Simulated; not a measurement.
# Au5K, PBE: a self-consistent calculation at fixed positions

Program: an electronic-structure code (development build), plane waves with its own PAW datasets. The cell is a known structure type with other elements put in, at an estimated volume. It was generated, and needn't be a real material.

## Input

Lengths are in Å, energies in eV and positions fractional. Keys for the starting density, mixing and convergence are left out.

```yaml
crystal:
  lattice:
    - [2.808551, 4.864549, 0.0]
    - [-2.808551, 4.864549, 0.0]
    - [0.0, 0.0, 4.48381]
  atoms:
    - { symbol: Au, position: [0.3333, 0.3334, 0.0] }
    - { symbol: Au, position: [0.6666, 0.6667, 0.0] }
    - { symbol: K, position: [0.0, 0.0, 0.0] }
    - { symbol: Au, position: [0.5, 0.5, 0.5] }
    - { symbol: Au, position: [0.5, 0.0, 0.5] }
    - { symbol: Au, position: [0.0, 0.5, 0.5] }
kpoints:
  mp_grid: { grid: [4, 4, 4], shift: [0.0, 0.0, 0.5] }
magnetization:
  spin_polarized: false
scf:
  occupations: { method: cold, width: 0.0194 }
  lower_state_search: "off"
hamiltonian:
  pseudopotentials: { kind: paw }
  xc: pbe
basis:
  ecutwfc: 420
```

## Result

- Free energy: -67285.5115 eV per cell, -11214.2519 eV per atom (its zero depends on the PAW datasets)
- Energy extrapolated to zero smearing: -67285.5115 eV per cell
- Valence electrons: 104
- k-points at the start of the run: 14
- Spin: not polarised

Electrons near each atom are the smooth valence density's integral over a sphere (radii in Å: Au 1.40, K 1.40). The spheres may overlap, only waves up to 11 Å⁻¹ are summed, and the values aren't ionic charges.

| Atom | Electrons |
|---|---|
| Au 1 | 17.91 |
| Au 2 | 17.91 |
| K 3 | 7.91 |
| Au 4 | 17.92 |
| Au 5 | 17.92 |
| Au 6 | 17.92 |

Long-wave Fourier components of the smooth valence density, as its integral over the cell times exp(-iG·r), in electrons:

| h k l | d, Å | Re | Im |
|---|---|---|---|
| 0 1 0 | 4.865 | -24.4 | 0.00 |
| 1 0 0 | 4.865 | -24.4 | 0.00 |
| 1 1 0 | 4.864 | -24.4 | 0.00 |
| 0 0 1 | 4.484 | -8.37 | 0.00 |
| 0 1 1 | 3.297 | 5.44 | 0.00 |
| 0 1 -1 | 3.297 | 5.44 | 0.00 |
| 1 0 1 | 3.297 | 5.44 | 0.00 |
| 1 0 -1 | 3.297 | 5.44 | 0.00 |
| 1 1 1 | 3.297 | 5.45 | 0.00 |
| 1 1 -1 | 3.297 | 5.45 | 0.00 |
| 1 -1 0 | 2.809 | 15.7 | 0.01 |
| 1 2 0 | 2.808 | 15.7 | -0.01 |
| 2 1 0 | 2.808 | 15.7 | 0.01 |
| 0 2 0 | 2.432 | 22.7 | 0.01 |

This state isn't known to be the ground state.
